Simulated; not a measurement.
# V4O10Na2, PBE: a self-consistent calculation at fixed positions

Program: an electronic-structure code (development build), plane waves with its own PAW datasets. The cell matches entry 2007864 of the Crystallography Open Database, at 1.016 times its volume per atom.

## Input

Lengths are in Å, energies in eV and positions fractional. Keys for the starting density, mixing and convergence are left out.

```yaml
crystal:
  lattice:
    - [11.37174052, 0.0, 0.0]
    - [0.0, 3.62938584, 0.0]
    - [0.0, 0.0, 4.82577619]
  atoms:
    - { symbol: V, position: [0.09788, 0.75, 0.60781], spin: 2.0 }
    - { symbol: V, position: [0.40212, 0.75, 0.60781], spin: -2.0 }
    - { symbol: V, position: [0.59788, 0.25, 0.39219], spin: 2.0 }
    - { symbol: V, position: [0.90212, 0.25, 0.39219], spin: -2.0 }
    - { symbol: O, position: [0.25, 0.75, 0.4805] }
    - { symbol: O, position: [0.75, 0.25, 0.5195] }
    - { symbol: O, position: [0.11452, 0.75, 0.94197] }
    - { symbol: O, position: [0.38548, 0.75, 0.94197] }
    - { symbol: O, position: [0.61452, 0.25, 0.05803] }
    - { symbol: O, position: [0.88548, 0.25, 0.05803] }
    - { symbol: O, position: [0.07302, 0.25, 0.48769] }
    - { symbol: O, position: [0.42698, 0.25, 0.48769] }
    - { symbol: O, position: [0.57302, 0.75, 0.51231] }
    - { symbol: O, position: [0.92698, 0.75, 0.51231] }
    - { symbol: Na, position: [0.25, 0.25, 0.1408] }
    - { symbol: Na, position: [0.75, 0.75, 0.8592] }
kpoints:
  mp_grid: { grid: [2, 5, 4], shift: [0.5, 0.0, 0.5] }
magnetization:
  spin_polarized: true
scf:
  occupations: { method: fermi_dirac }
hamiltonian:
  pseudopotentials: { kind: paw }
  xc: pbe
basis:
  ecutwfc: 420
```

## Result

- Free energy: -20309.7589 eV per cell, -1269.3599 eV per atom (its zero depends on the PAW datasets)
- Energy extrapolated to zero smearing: -20309.7161 eV per cell
- Valence electrons: 130
- k-points at the start of the run: 6
- Spin: collinear
- Total spin moment of the cell: about -1.8 μB

Electrons near each atom are the smooth valence density's integral over a sphere (radii in Å: V 1.40, O 0.95, Na 1.40). The spheres may overlap, only waves up to 11 Å⁻¹ are summed, and the values aren't ionic charges. The spin moments are the program's own, from other spheres that don't overlap.

| Atom | Electrons | Spin moment, μB |
|---|---|---|
| V 1 | 13.99 | -0.33 |
| V 2 | 13.99 | -0.33 |
| V 3 | 13.99 | -0.33 |
| V 4 | 13.99 | -0.33 |
| O 5 | 5.74 | 0.05 |
| O 6 | 5.74 | 0.05 |
| O 7 | 5.69 | 0.03 |
| O 8 | 5.69 | 0.03 |
| O 9 | 5.69 | 0.03 |
| O 10 | 5.69 | 0.03 |
| O 11 | 5.75 | -0.01 |
| O 12 | 5.75 | -0.01 |
| O 13 | 5.75 | -0.01 |
| O 14 | 5.75 | -0.01 |
| Na 15 | 8.28 | 0.00 |
| Na 16 | 8.28 | 0.00 |

Long-wave Fourier components of the smooth valence density, as its integral over the cell times exp(-iG·r), in electrons:

| h k l | d, Å | Re | Im |
|---|---|---|---|
| 2 0 0 | 5.686 | 4.08 | 0.00 |
| 0 0 1 | 4.826 | -34.9 | 0.00 |
| 1 0 1 | 4.442 | 5.90 | 0.00 |
| 1 0 -1 | 4.442 | -5.90 | 0.00 |
| 2 0 1 | 3.679 | -18.3 | 0.00 |
| 2 0 -1 | 3.679 | -18.3 | 0.00 |
| 1 1 0 | 3.458 | 20.5 | 0.00 |
| 1 -1 0 | 3.458 | -20.5 | 0.00 |
| 3 0 1 | 2.981 | 35.2 | 0.00 |
| 3 0 -1 | 2.981 | -35.2 | 0.00 |
| 0 1 1 | 2.901 | -37.0 | 0.00 |
| 0 1 -1 | 2.901 | 37.0 | 0.00 |
| 4 0 0 | 2.843 | -23.8 | 0.00 |
| 1 1 1 | 2.811 | -12.6 | 0.00 |

This state isn't known to be the ground state.
